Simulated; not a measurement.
# Se2O2KZn, PBEsol: a self-consistent calculation at fixed positions

Program: an electronic-structure code (development build), plane waves with its own PAW datasets. The cell is a known structure type with other elements put in, at an estimated volume. It was generated, and needn't be a real material.

## Input

Lengths are in Å, energies in eV and positions fractional. Keys for the starting density, mixing and convergence are left out.

```yaml
crystal:
  lattice:
    - [1.361497, -4.159345, 0.0]
    - [0.0, 2.302503, -3.721871]
    - [5.672626, 4.159345, 0.0]
  atoms:
    - { symbol: Se, position: [0.356, 0.644, 0.068] }
    - { symbol: Se, position: [0.644, 0.356, 0.932] }
    - { symbol: O, position: [0.102, 0.898, 0.306] }
    - { symbol: O, position: [0.898, 0.102, 0.694] }
    - { symbol: K, position: [0.5, 0.5, 0.5] }
    - { symbol: Zn, position: [0.0, 0.0, 0.0] }
kpoints:
  mp_grid: { grid: [5, 5, 3], shift: [0.0, 0.0, 0.5] }
magnetization:
  spin_polarized: false
scf:
  occupations: { method: gaussian, width: 0.1268 }
  lower_state_search: "off"
hamiltonian:
  pseudopotentials: { kind: paw }
  xc: pbesol
basis:
  ecutwfc: 420
```

## Result

- Free energy: -16762.5734 eV per cell, -2793.7622 eV per atom (its zero depends on the PAW datasets)
- Energy extrapolated to zero smearing: -16762.5616 eV per cell
- Valence electrons: 65
- k-points at the start of the run: 24
- Spin: not polarised

Electrons near each atom are the smooth valence density's integral over a sphere (radii in Å: Se 1.40, O 0.95, K 1.40, Zn 1.40). The spheres may overlap, only waves up to 11 Å⁻¹ are summed, and the values aren't ionic charges.

| Atom | Electrons |
|---|---|
| Se 1 | 14.96 |
| Se 2 | 14.96 |
| O 3 | 5.39 |
| O 4 | 5.39 |
| K 5 | 7.88 |
| Zn 6 | 11.82 |

Long-wave Fourier components of the smooth valence density, as its integral over the cell times exp(-iG·r), in electrons:

| h k l | d, Å | Re | Im |
|---|---|---|---|
| 0 0 1 | 6.565 | 25.5 | 0.00 |
| 1 0 0 | 3.722 | -3.74 | 0.00 |
| 0 1 0 | 3.722 | -3.74 | 0.00 |
| 1 -1 -1 | 3.722 | -3.74 | 0.00 |
| 1 0 -1 | 3.537 | 12.0 | 0.00 |
| 1 -1 0 | 3.537 | 12.0 | 0.00 |
| 0 1 1 | 3.537 | 12.0 | 0.00 |
| 0 0 2 | 3.282 | 21.9 | 0.00 |
| 1 0 1 | 3.003 | -13.2 | 0.00 |
| 1 -1 -2 | 3.003 | -13.2 | 0.00 |
| 0 1 -1 | 3.003 | -13.2 | 0.00 |
| 0 1 2 | 2.731 | -1.13 | 0.00 |
| 1 0 -2 | 2.731 | -1.13 | 0.00 |
| 1 -1 1 | 2.731 | -1.13 | 0.00 |

This state isn't known to be the ground state.
